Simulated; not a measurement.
# Se8Sr4Ge2, r2SCAN: a self-consistent calculation at fixed positions

Program: an electronic-structure code (development build), plane waves with its own PAW datasets. The cell matches entry 1536638 of the Crystallography Open Database, at 1.010 times its volume per atom.

## Input

Lengths are in Å, energies in eV and positions fractional. Keys for the starting density, mixing and convergence are left out.

```yaml
crystal:
  lattice:
    - [-10.319416, 0.0, 0.0]
    - [0.0, -5.289654, 3.718261]
    - [0.0, 5.289654, 3.718261]
  atoms:
    - { symbol: Se, position: [0.4381, 0.1397, 0.5761] }
    - { symbol: Se, position: [0.5619, 0.5761, 0.1397] }
    - { symbol: Se, position: [0.0619, 0.1397, 0.5761] }
    - { symbol: Se, position: [0.9381, 0.5761, 0.1397] }
    - { symbol: Sr, position: [0.75, 0.3625, 0.7417] }
    - { symbol: Sr, position: [0.25, 0.7417, 0.3625] }
    - { symbol: Se, position: [0.75, 0.8363, 0.6957] }
    - { symbol: Se, position: [0.25, 0.6957, 0.8363] }
    - { symbol: Ge, position: [0.75, 0.7632, 0.3122] }
    - { symbol: Ge, position: [0.25, 0.3122, 0.7632] }
    - { symbol: Se, position: [0.75, 0.1121, 0.2645] }
    - { symbol: Se, position: [0.25, 0.2645, 0.1121] }
    - { symbol: Sr, position: [0.0, 0.0, 0.0] }
    - { symbol: Sr, position: [0.5, 0.0, 0.0] }
kpoints:
  mp_grid: { grid: [2, 3, 3], shift: [0.0, 0.5, 0.5] }
magnetization:
  spin_polarized: false
scf:
  occupations: { method: fermi_dirac }
  lower_state_search: "off"
hamiltonian:
  pseudopotentials: { kind: paw }
  xc: r2scan
basis:
  ecutwfc: 500
```

## Result

- Free energy: -66672.4351 eV per cell, -4762.3168 eV per atom (its zero depends on the PAW datasets)
- Energy extrapolated to zero smearing: -66672.4351 eV per cell
- Valence electrons: 196
- k-points at the start of the run: 8
- Spin: not polarised

Electrons near each atom are the smooth valence density's integral over a sphere (radii in Å: Se 1.40, Sr 1.40, Ge 1.40). The spheres may overlap, only waves up to 11 Å⁻¹ are summed, and the values aren't ionic charges.

| Atom | Electrons |
|---|---|
| Se 1 | 15.07 |
| Se 2 | 15.07 |
| Se 3 | 15.07 |
| Se 4 | 15.07 |
| Sr 5 | 7.98 |
| Sr 6 | 7.98 |
| Se 7 | 15.13 |
| Se 8 | 15.13 |
| Ge 9 | 13.14 |
| Ge 10 | 13.14 |
| Se 11 | 15.19 |
| Se 12 | 15.19 |
| Sr 13 | 8.01 |
| Sr 14 | 8.01 |

Long-wave Fourier components of the smooth valence density, as its integral over the cell times exp(-iG·r), in electrons:

| h k l | d, Å | Re | Im |
|---|---|---|---|
| 0 0 1 | 6.084 | 11.6 | -3.97 |
| 0 1 0 | 6.084 | 11.6 | -3.97 |
| 0 1 -1 | 5.290 | -36.6 | 0.00 |
| 1 0 1 | 5.241 | 27.0 | -8.84 |
| 1 0 -1 | 5.241 | -27.0 | -8.84 |
| 1 1 0 | 5.241 | -27.0 | 8.84 |
| 1 -1 0 | 5.241 | 27.0 | 8.84 |
| 2 0 0 | 5.160 | -39.7 | 0.00 |
| 1 1 -1 | 4.707 | 4.35 | 0.00 |
| 1 -1 1 | 4.707 | -4.35 | 0.00 |
| 2 0 1 | 3.935 | 4.08 | -9.74 |
| 2 0 -1 | 3.935 | 4.08 | 9.74 |
| 2 1 0 | 3.935 | 4.08 | -9.74 |
| 2 -1 0 | 3.935 | 4.08 | 9.74 |

This state isn't known to be the ground state.
